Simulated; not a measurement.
# Sb2K6, PBEsol: a self-consistent calculation at fixed positions

Program: an electronic-structure code (development build), plane waves with its own PAW datasets. The cell is a known structure type with other elements put in, at an estimated volume. It was generated, and needn't be a real material.

## Input

Lengths are in Å, energies in eV and positions fractional. Keys for the starting density, mixing and convergence are left out.

```yaml
crystal:
  lattice:
    - [6.013985, 0.0, 0.0]
    - [-3.006993, 5.208268, 0.0]
    - [0.0, 0.0, 10.6235]
  atoms:
    - { symbol: Sb, position: [0.3333, 0.6667, 0.25] }
    - { symbol: Sb, position: [0.6666, 0.3333, 0.75] }
    - { symbol: K, position: [0.0, 0.0, 0.25] }
    - { symbol: K, position: [0.0, 0.0, 0.75] }
    - { symbol: K, position: [0.3333, 0.6667, 0.583] }
    - { symbol: K, position: [0.6666, 0.3333, 0.083] }
    - { symbol: K, position: [0.3333, 0.6667, 0.917] }
    - { symbol: K, position: [0.6667, 0.3334, 0.417] }
kpoints:
  mp_grid: { grid: [4, 4, 2], shift: [0.0, 0.0, 0.0] }
magnetization:
  spin_polarized: false
scf:
  occupations: { method: fermi_dirac }
  lower_state_search: "off"
hamiltonian:
  pseudopotentials: { kind: paw }
  xc: pbesol
basis:
  ecutwfc: 420
```

## Result

- Free energy: -21915.6311 eV per cell, -2739.4539 eV per atom (its zero depends on the PAW datasets)
- Energy extrapolated to zero smearing: -21915.6191 eV per cell
- Valence electrons: 84
- k-points at the start of the run: 20
- Spin: not polarised

Electrons near each atom are the smooth valence density's integral over a sphere (radii in Å: Sb 1.40, K 1.40). The spheres may overlap, only waves up to 11 Å⁻¹ are summed, and the values aren't ionic charges.

| Atom | Electrons |
|---|---|
| Sb 1 | 13.09 |
| Sb 2 | 13.09 |
| K 3 | 7.85 |
| K 4 | 7.85 |
| K 5 | 7.83 |
| K 6 | 7.83 |
| K 7 | 7.83 |
| K 8 | 7.83 |

Long-wave Fourier components of the smooth valence density, as its integral over the cell times exp(-iG·r), in electrons:

| h k l | d, Å | Re | Im |
|---|---|---|---|
| 0 0 2 | 5.312 | -25.5 | 0.00 |
| 0 1 0 | 5.208 | -12.7 | 0.00 |
| 1 -1 0 | 5.208 | -12.7 | -0.01 |
| 1 0 0 | 5.208 | -12.7 | -0.01 |
| 0 1 1 | 4.676 | 9.19 | 0.00 |
| 0 1 -1 | 4.676 | -9.18 | 0.00 |
| 1 -1 1 | 4.676 | 9.18 | 0.00 |
| 1 -1 -1 | 4.676 | -9.18 | 0.00 |
| 1 0 1 | 4.676 | -9.19 | -0.01 |
| 1 0 -1 | 4.676 | 9.18 | 0.00 |
| 0 1 2 | 3.719 | -7.49 | 0.00 |
| 0 1 -2 | 3.719 | -7.49 | 0.00 |
| 1 -1 2 | 3.719 | -7.49 | 0.00 |
| 1 -1 -2 | 3.719 | -7.49 | 0.00 |

This state isn't known to be the ground state.
